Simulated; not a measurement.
# Mo8Al8B8, a composed functional: a self-consistent calculation at fixed positions

Program: an electronic-structure code (development build), plane waves with its own PAW datasets. The cell is a slab in vacuum. It was generated, and needn't be a real material.

## Input

Lengths are in Å, energies in eV and positions fractional. Keys for the starting density, mixing and convergence are left out.

```yaml
crystal:
  lattice:
    - [3.139589, 0.0, 0.0]
    - [0.011544, -3.049635, 0.0]
    - [0.0, 0.0, 34.476925]
  atoms:
    - { symbol: Mo, position: [0.245418, 0.753182, 0.063883] }
    - { symbol: Mo, position: [0.75808, 0.728162, 0.26305] }
    - { symbol: Mo, position: [0.277935, 0.78425, 0.463095] }
    - { symbol: Mo, position: [0.805415, 0.754519, 0.661863] }
    - { symbol: Mo, position: [0.260316, 0.29633, 0.136183] }
    - { symbol: Mo, position: [0.773706, 0.23693, 0.336392] }
    - { symbol: Mo, position: [0.301181, 0.251569, 0.534152] }
    - { symbol: Mo, position: [0.786321, 0.266691, 0.73255] }
    - { symbol: Al, position: [0.795899, 0.776332, 0.176127] }
    - { symbol: Al, position: [0.261797, 0.791615, 0.373954] }
    - { symbol: Al, position: [0.787334, 0.768584, 0.5789] }
    - { symbol: Al, position: [0.322955, 0.780094, 0.77584] }
    - { symbol: Al, position: [0.751817, 0.243098, 0.02354] }
    - { symbol: Al, position: [0.24684, 0.293996, 0.223823] }
    - { symbol: Al, position: [0.776019, 0.283247, 0.417542] }
    - { symbol: Al, position: [0.290135, 0.29498, 0.620953] }
    - { symbol: B, position: [0.759908, 0.752454, 0.113676] }
    - { symbol: B, position: [0.25537, 0.741412, 0.314121] }
    - { symbol: B, position: [0.742859, 0.77956, 0.50949] }
    - { symbol: B, position: [0.311722, 0.82736, 0.711637] }
    - { symbol: B, position: [0.76503, 0.264483, 0.086754] }
    - { symbol: B, position: [0.250423, 0.275218, 0.285458] }
    - { symbol: B, position: [0.748941, 0.267533, 0.481719] }
    - { symbol: B, position: [0.286703, 0.307671, 0.682199] }
kpoints:
  mp_grid: { grid: [6, 6, 1], shift: [0.0, 0.5, 0.0] }
magnetization:
  spin_polarized: false
scf:
  occupations: { method: gaussian, width: 0.0212 }
  lower_state_search: "off"
hamiltonian:
  pseudopotentials: { kind: paw }
  xc: { exchange: { pbe: 0.32, slater: 0.68 }, correlation: pbesol }
basis:
  ecutwfc: 420
```

## Result

- Free energy: -44159.4433 eV per cell, -1839.9768 eV per atom (its zero depends on the PAW datasets)
- Energy extrapolated to zero smearing: -44159.4422 eV per cell
- Valence electrons: 160
- k-points at the start of the run: 18
- Spin: not polarised

Electrons near each atom are the smooth valence density's integral over a sphere (radii in Å: Mo 1.40, Al 1.40, B 1.15). The spheres may overlap, only waves up to 11 Å⁻¹ are summed, and the values aren't ionic charges.

| Atom | Electrons |
|---|---|
| Mo 1 | 13.18 |
| Mo 2 | 13.24 |
| Mo 3 | 13.25 |
| Mo 4 | 13.29 |
| Mo 5 | 13.24 |
| Mo 6 | 13.28 |
| Mo 7 | 13.10 |
| Mo 8 | 13.19 |
| Al 9 | 2.75 |
| Al 10 | 2.96 |
| Al 11 | 2.62 |
| Al 12 | 2.26 |
| Al 13 | 2.37 |
| Al 14 | 2.81 |
| Al 15 | 2.64 |
| Al 16 | 2.84 |
| B 17 | 3.46 |
| B 18 | 3.43 |
| B 19 | 3.45 |
| B 20 | 3.43 |
| B 21 | 3.44 |
| B 22 | 3.42 |
| B 23 | 3.45 |
| B 24 | 3.46 |

Long-wave Fourier components of the smooth valence density, as the integral over the cell of the density times exp(-iG·r), in electrons:

| h k l | d, Å | Re | Im |
|---|---|---|---|
| 0 0 1 | 34.477 | -31.5 | -23.2 |
| 0 0 2 | 17.238 | -10.0 | -32.4 |
| 0 0 3 | 11.492 | 9.36 | -25.5 |
| 0 0 4 | 8.619 | 14.0 | -9.49 |
| 0 0 5 | 6.895 | -47.3 | -2.09 |
| 0 0 6 | 5.746 | 5.41 | 3.06 |
| 0 0 7 | 4.925 | -0.94 | 0.34 |
| 0 0 8 | 4.310 | 2.36 | -2.32 |
| 0 0 9 | 3.831 | 3.83 | -5.26 |
| 0 0 10 | 3.448 | -35.6 | -1.93 |
| 1 0 0 | 3.140 | 1.17 | -0.06 |
| 0 0 11 | 3.134 | 9.54 | 8.55 |
| 1 0 1 | 3.127 | -4.68 | -4.14 |
| 1 0 -1 | 3.127 | 8.81 | -6.80 |

This state isn't known to be the ground state.
